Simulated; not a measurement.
# S7KP2InSi, PBE: a self-consistent calculation at fixed positions

Program: an electronic-structure code (development build), plane waves with its own PAW datasets. The cell is a crystal's, with a point defect. It was generated, and needn't be a real material.

## Input

Lengths are in Å, energies in eV and positions fractional. Keys for the starting density, mixing and convergence are left out.

```yaml
crystal:
  lattice:
    - [4.492931, 5.0934, 0.04032]
    - [4.579445, -5.169344, -0.037627]
    - [1.011691, -0.057269, -6.412249]
  atoms:
    - { symbol: S, position: [0.706469, 0.583197, 0.272234] }
    - { symbol: S, position: [0.354589, 0.276476, 0.667318] }
    - { symbol: S, position: [0.888385, 0.51417, 0.858014] }
    - { symbol: S, position: [0.469554, 0.101665, 0.173343] }
    - { symbol: K, position: [0.907635, 0.095952, 0.543933] }
    - { symbol: P, position: [0.94778, 0.633788, 0.073764] }
    - { symbol: P, position: [0.371054, 0.020899, 0.909758] }
    - { symbol: In, position: [0.477673, 0.484475, 0.053208] }
    - { symbol: S, position: [0.029917, 0.944273, 0.016255] }
    - { symbol: S, position: [0.203001, 0.536546, 0.292834] }
    - { symbol: S, position: [0.504617, 0.815236, 0.731245] }
    - { symbol: Si, position: [0.388096, 0.802089, 0.347557] }
kpoints:
  mp_grid: { grid: [3, 3, 3], shift: [0.5, 0.5, 0.0] }
magnetization:
  spin_polarized: true
scf:
  occupations: { method: fermi_dirac }
hamiltonian:
  pseudopotentials: { kind: paw }
  xc: pbe
total_charge: 1
basis:
  ecutwfc: 420
```

## Result

- Free energy: -15602.2471 eV per cell, -1300.1873 eV per atom (its zero depends on the PAW datasets)
- Energy extrapolated to zero smearing: -15602.1749 eV per cell
- Valence electrons: 77
- k-points at the start of the run: 14
- Spin: collinear, with every site's spin moment under 0.01 μB

Electrons near each atom are the smooth valence density's integral over a sphere (radii in Å: S 1.32, K 1.40, P 1.39, In 1.40, Si 1.40). The spheres may overlap, only waves up to 11 Å⁻¹ are summed, and the values aren't ionic charges.

| Atom | Electrons |
|---|---|
| S 1 | 5.63 |
| S 2 | 5.13 |
| S 3 | 5.73 |
| S 4 | 5.56 |
| K 5 | 7.78 |
| P 6 | 5.86 |
| P 7 | 4.96 |
| In 8 | 11.54 |
| S 9 | 5.33 |
| S 10 | 5.40 |
| S 11 | 5.22 |
| Si 12 | 3.25 |

Long-wave Fourier components of the smooth valence density, as its integral over the cell times exp(-iG·r), in electrons:

| h k l | d, Å | Re | Im |
|---|---|---|---|
| 0 1 0 | 6.798 | -7.19 | 2.29 |
| 1 0 0 | 6.702 | -10.2 | -3.35 |
| 0 0 1 | 6.412 | 13.6 | -4.91 |
| 1 -1 0 | 5.130 | 8.62 | -3.72 |
| 0 1 1 | 4.994 | -5.59 | 14.1 |
| 1 0 1 | 4.901 | -7.89 | 0.79 |
| 1 1 0 | 4.481 | 2.92 | -0.74 |
| 1 0 -1 | 4.405 | -6.03 | -5.10 |
| 0 1 -1 | 4.392 | -13.6 | -3.63 |
| 1 -1 -1 | 4.036 | 6.70 | -13.7 |
| 1 -1 1 | 3.977 | 1.51 | -15.4 |
| 1 1 1 | 3.974 | 4.96 | -2.89 |
| 1 1 -1 | 3.431 | -3.65 | 5.02 |
| 0 2 0 | 3.399 | 16.5 | -7.84 |

This state isn't known to be the ground state.
